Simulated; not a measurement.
# Mo4Fe8, r2SCAN: a self-consistent calculation at fixed positions

Program: an electronic-structure code (development build), plane waves with its own PAW datasets. The cell is strained, with displaced atoms. It was generated, and needn't be a real material.

## Input

Lengths are in Å, energies in eV and positions fractional. Keys for the starting density, mixing and convergence are left out.

```yaml
crystal:
  lattice:
    - [4.703725, -0.018679, -0.020716]
    - [-2.368039, 4.028796, 0.057791]
    - [-0.034427, 0.091022, 7.557707]
  atoms:
    - { symbol: Mo, position: [0.315863, 0.677231, 0.566096] }
    - { symbol: Mo, position: [0.648488, 0.328934, 0.061419] }
    - { symbol: Mo, position: [0.344845, 0.677994, 0.926139] }
    - { symbol: Mo, position: [0.682302, 0.354477, 0.430256] }
    - { symbol: Fe, position: [0.009086, 0.005137, 0.508629] }
    - { symbol: Fe, position: [0.027875, 0.028369, 0.991815] }
    - { symbol: Fe, position: [0.198118, 0.360194, 0.250919] }
    - { symbol: Fe, position: [0.833853, 0.189353, 0.744766] }
    - { symbol: Fe, position: [0.636451, 0.81123, 0.245305] }
    - { symbol: Fe, position: [0.79537, 0.628027, 0.760493] }
    - { symbol: Fe, position: [0.188459, 0.839133, 0.24632] }
    - { symbol: Fe, position: [0.338094, 0.151424, 0.757523] }
kpoints:
  mp_grid: { grid: [5, 5, 3], shift: [0.0, 0.5, 0.5] }
magnetization:
  spin_polarized: false
scf:
  occupations: { method: fermi_dirac }
  lower_state_search: "off"
hamiltonian:
  pseudopotentials: { kind: paw }
  xc: r2scan
basis:
  ecutwfc: 500
```

## Result

- Free energy: -55752.1286 eV per cell, -4646.0107 eV per atom (its zero depends on the PAW datasets)
- Energy extrapolated to zero smearing: -55751.8468 eV per cell
- Valence electrons: 184
- k-points at the start of the run: 38
- Spin: not polarised

Electrons near each atom are the smooth valence density's integral over a sphere (radii in Å: Mo 1.40, Fe 1.40). The spheres may overlap, only waves up to 11 Å⁻¹ are summed, and the values aren't ionic charges.

| Atom | Electrons |
|---|---|
| Mo 1 | 12.78 |
| Mo 2 | 12.83 |
| Mo 3 | 12.84 |
| Mo 4 | 12.74 |
| Fe 5 | 16.34 |
| Fe 6 | 16.50 |
| Fe 7 | 16.63 |
| Fe 8 | 16.63 |
| Fe 9 | 16.61 |
| Fe 10 | 16.65 |
| Fe 11 | 16.53 |
| Fe 12 | 16.77 |

Long-wave Fourier components of the smooth valence density, as its integral over the cell times exp(-iG·r), in electrons:

| h k l | d, Å | Re | Im |
|---|---|---|---|
| 0 0 1 | 7.556 | 1.92 | 2.18 |
| 1 -1 0 | 4.073 | 14.9 | -2.82 |
| 1 0 0 | 4.046 | 10.6 | -5.25 |
| 0 1 0 | 4.019 | 13.6 | -1.75 |
| 0 0 2 | 3.778 | -26.4 | 2.06 |
| 1 -1 -1 | 3.615 | -8.92 | 0.55 |
| 0 1 1 | 3.583 | 13.5 | 0.07 |
| 1 0 1 | 3.573 | -16.6 | 2.58 |
| 1 0 -1 | 3.560 | 9.66 | -5.18 |
| 1 -1 1 | 3.556 | 13.9 | -2.31 |
| 0 1 -1 | 3.514 | -11.7 | -3.49 |
| 1 -1 -2 | 2.798 | 2.93 | -2.49 |
| 0 1 2 | 2.786 | 6.71 | -4.52 |
| 1 0 2 | 2.767 | 8.49 | -1.24 |

This state isn't known to be the ground state.
